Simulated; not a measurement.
# Ta, a composed functional: a self-consistent calculation at fixed positions

Program: an electronic-structure code (development build), plane waves with its own PAW datasets. The cell is a known structure type with other elements put in, at an estimated volume. It was generated, and needn't be a real material.

## Input

Lengths are in Å, energies in eV and positions fractional. Keys for the starting density, mixing and convergence are left out.

```yaml
crystal:
  lattice:
    - [-1.650766, 1.650766, 1.650766]
    - [1.650766, -1.650766, 1.650766]
    - [1.650766, 1.650766, -1.650766]
  atoms:
    - { symbol: Ta, position: [0.0, 0.0, 0.0] }
kpoints:
  mp_grid: { grid: [8, 8, 8], shift: [0.5, 0.5, 0.5] }
magnetization:
  spin_polarized: false
scf:
  occupations: { method: fermi_dirac }
  lower_state_search: "off"
hamiltonian:
  pseudopotentials: { kind: paw }
  xc: { exchange: r2scan, correlation: pbe }
basis:
  ecutwfc: 500
```

## Result

- Free energy: -9942.1493 eV per cell, -9942.1493 eV per atom (its zero depends on the PAW datasets)
- Energy extrapolated to zero smearing: -9942.1320 eV per cell
- Valence electrons: 13
- k-points at the start of the run: 26
- Spin: not polarised

Electrons near each atom are the smooth valence density's integral over a sphere (radii in Å: Ta 1.40). The spheres may overlap, only waves up to 11 Å⁻¹ are summed, and the values aren't ionic charges.

| Atom | Electrons |
|---|---|
| Ta 1 | 11.32 |

Long-wave Fourier components of the smooth valence density, as its integral over the cell times exp(-iG·r), in electrons:

| h k l | d, Å | Re | Im |
|---|---|---|---|
| 0 0 1 | 2.334 | 4.55 | 0.00 |
| 0 1 0 | 2.334 | 4.55 | 0.00 |
| 0 1 -1 | 2.334 | 4.55 | 0.00 |
| 1 0 0 | 2.334 | 4.55 | 0.00 |
| 1 0 -1 | 2.334 | 4.55 | 0.00 |
| 1 -1 0 | 2.334 | 4.55 | 0.00 |
| 1 1 -1 | 1.651 | 2.20 | 0.00 |
| 1 -1 1 | 1.651 | 2.20 | 0.00 |
| 1 -1 -1 | 1.651 | 2.20 | 0.00 |
| 0 1 1 | 1.348 | 1.01 | 0.00 |
| 0 1 -2 | 1.348 | 1.01 | 0.00 |
| 0 2 -1 | 1.348 | 1.01 | 0.00 |
| 1 0 1 | 1.348 | 1.01 | 0.00 |
| 1 0 -2 | 1.348 | 1.01 | 0.00 |

This state isn't known to be the ground state.
